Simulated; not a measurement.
# InPrAg2, r2SCAN: a self-consistent calculation at fixed positions

Program: an electronic-structure code (development build), plane waves with its own PAW datasets. The cell is a known structure type with other elements put in, at an estimated volume. It was generated, and needn't be a real material.

## Input

Lengths are in Å, energies in eV and positions fractional. Keys for the starting density, mixing and convergence are left out.

```yaml
crystal:
  lattice:
    - [0.0, 3.47419739, 3.47419739]
    - [3.47419739, 0.0, 3.47419739]
    - [3.47419739, 3.47419739, 0.0]
  atoms:
    - { symbol: In, position: [0.0, 0.0, 0.0] }
    - { symbol: Pr, position: [0.5, 0.5, 0.5] }
    - { symbol: Ag, position: [0.25, 0.25, 0.25] }
    - { symbol: Ag, position: [0.75, 0.75, 0.75] }
kpoints:
  mp_grid: { grid: [5, 5, 5], shift: [0.0, 0.0, 0.0] }
magnetization:
  spin_polarized: false
scf:
  occupations: { method: fermi_dirac }
  lower_state_search: standard
hamiltonian:
  pseudopotentials: { kind: paw }
  xc: r2scan
basis:
  ecutwfc: 500
```

## Result

- Free energy: -27768.4043 eV per cell, -6942.1011 eV per atom (its zero depends on the PAW datasets)
- Energy extrapolated to zero smearing: -27768.2339 eV per cell
- Valence electrons: 64
- k-points at the start of the run: 63 (the crystal's symmetry wasn't imposed)
- Spin: not polarised

Electrons near each atom are the smooth valence density's integral over a sphere (radii in Å: In 1.40, Pr 1.40, Ag 1.40). The spheres may overlap, only waves up to 11 Å⁻¹ are summed, and the values aren't ionic charges.

| Atom | Electrons |
|---|---|
| In 1 | 11.52 |
| Pr 2 | 10.47 |
| Ag 3 | 18.19 |
| Ag 4 | 18.19 |

Long-wave Fourier components of the smooth valence density, as its integral over the cell times exp(-iG·r), in electrons:

| h k l | d, Å | Re | Im |
|---|---|---|---|
| 0 0 1 | 4.012 | 1.60 | 0.00 |
| 0 1 0 | 4.012 | 1.60 | 0.00 |
| 1 0 0 | 4.012 | 1.60 | 0.00 |
| 1 1 1 | 4.012 | 1.60 | 0.00 |
| 0 1 1 | 3.474 | -12.6 | 0.00 |
| 1 0 1 | 3.474 | -12.6 | 0.00 |
| 1 1 0 | 3.474 | -12.6 | 0.00 |
| 1 2 1 | 2.457 | 31.3 | 0.00 |
| 2 1 1 | 2.457 | 31.3 | 0.00 |
| 0 1 -1 | 2.457 | 31.3 | 0.00 |
| 1 0 -1 | 2.457 | 31.3 | 0.00 |
| 1 1 2 | 2.457 | 31.3 | 0.00 |
| 1 -1 0 | 2.457 | 31.3 | 0.00 |
| 0 1 2 | 2.095 | 2.29 | 0.00 |

This state isn't known to be the ground state.
